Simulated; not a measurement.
# Cs2Au2Te2, PBE: a self-consistent calculation at fixed positions

Program: an electronic-structure code (development build), plane waves with its own PAW datasets. The cell is disordered. It was generated, and needn't be a real material.

## Input

Lengths are in Å, energies in eV and positions fractional. Keys for the starting density, mixing and convergence are left out.

```yaml
crystal:
  lattice:
    - [6.06688, -0.533975, 0.097799]
    - [0.225089, 6.282995, -0.462464]
    - [-0.655938, 0.004619, 6.431772]
  atoms:
    - { symbol: Cs, position: [0.103307, 0.857057, 0.038452] }
    - { symbol: Cs, position: [0.552132, 0.968132, 0.570874] }
    - { symbol: Au, position: [0.225092, 0.346822, 0.814601] }
    - { symbol: Au, position: [0.382612, 0.422162, 0.279432] }
    - { symbol: Te, position: [0.886454, 0.341158, 0.237528] }
    - { symbol: Te, position: [0.799022, 0.488937, 0.66249] }
kpoints:
  mp_grid: { grid: [3, 3, 3], shift: [0.5, 0.0, 0.5] }
magnetization:
  spin_polarized: false
scf:
  occupations: { method: fermi_dirac }
  lower_state_search: "off"
hamiltonian:
  pseudopotentials: { kind: paw }
  xc: pbe
basis:
  ecutwfc: 420
```

## Result

- Free energy: -51601.2240 eV per cell, -8600.2040 eV per atom (its zero depends on the PAW datasets)
- Energy extrapolated to zero smearing: -51601.1727 eV per cell
- Valence electrons: 88
- k-points at the start of the run: 14
- Spin: not polarised

Electrons near each atom are the smooth valence density's integral over a sphere (radii in Å: Cs 1.40, Au 1.40, Te 1.40). The spheres may overlap, only waves up to 11 Å⁻¹ are summed, and the values aren't ionic charges.

| Atom | Electrons |
|---|---|
| Cs 1 | 6.70 |
| Cs 2 | 6.70 |
| Au 3 | 17.69 |
| Au 4 | 17.67 |
| Te 5 | 13.99 |
| Te 6 | 14.03 |

Long-wave Fourier components of the smooth valence density, as the integral over the cell of the density times exp(-iG·r), in electrons:

| h k l | d, Å | Re | Im |
|---|---|---|---|
| 0 0 1 | 6.421 | -2.19 | -1.81 |
| 0 1 0 | 6.275 | -35.5 | -28.1 |
| 1 0 0 | 6.058 | 3.82 | -7.58 |
| 0 1 -1 | 4.681 | 8.13 | -3.80 |
| 1 0 -1 | 4.617 | 10.4 | -18.4 |
| 1 -1 0 | 4.495 | 5.04 | 3.62 |
| 0 1 1 | 4.316 | -1.13 | 1.72 |
| 1 1 0 | 4.234 | -9.55 | -1.04 |
| 1 0 1 | 4.222 | 10.2 | -9.67 |
| 1 1 -1 | 3.741 | -1.85 | 27.9 |
| 1 -1 -1 | 3.697 | 1.62 | 1.07 |
| 1 -1 1 | 3.667 | 10.6 | 4.08 |
| 1 1 1 | 3.358 | 7.95 | -16.0 |
| 0 0 2 | 3.210 | -29.4 | -1.28 |

This state isn't known to be the ground state.
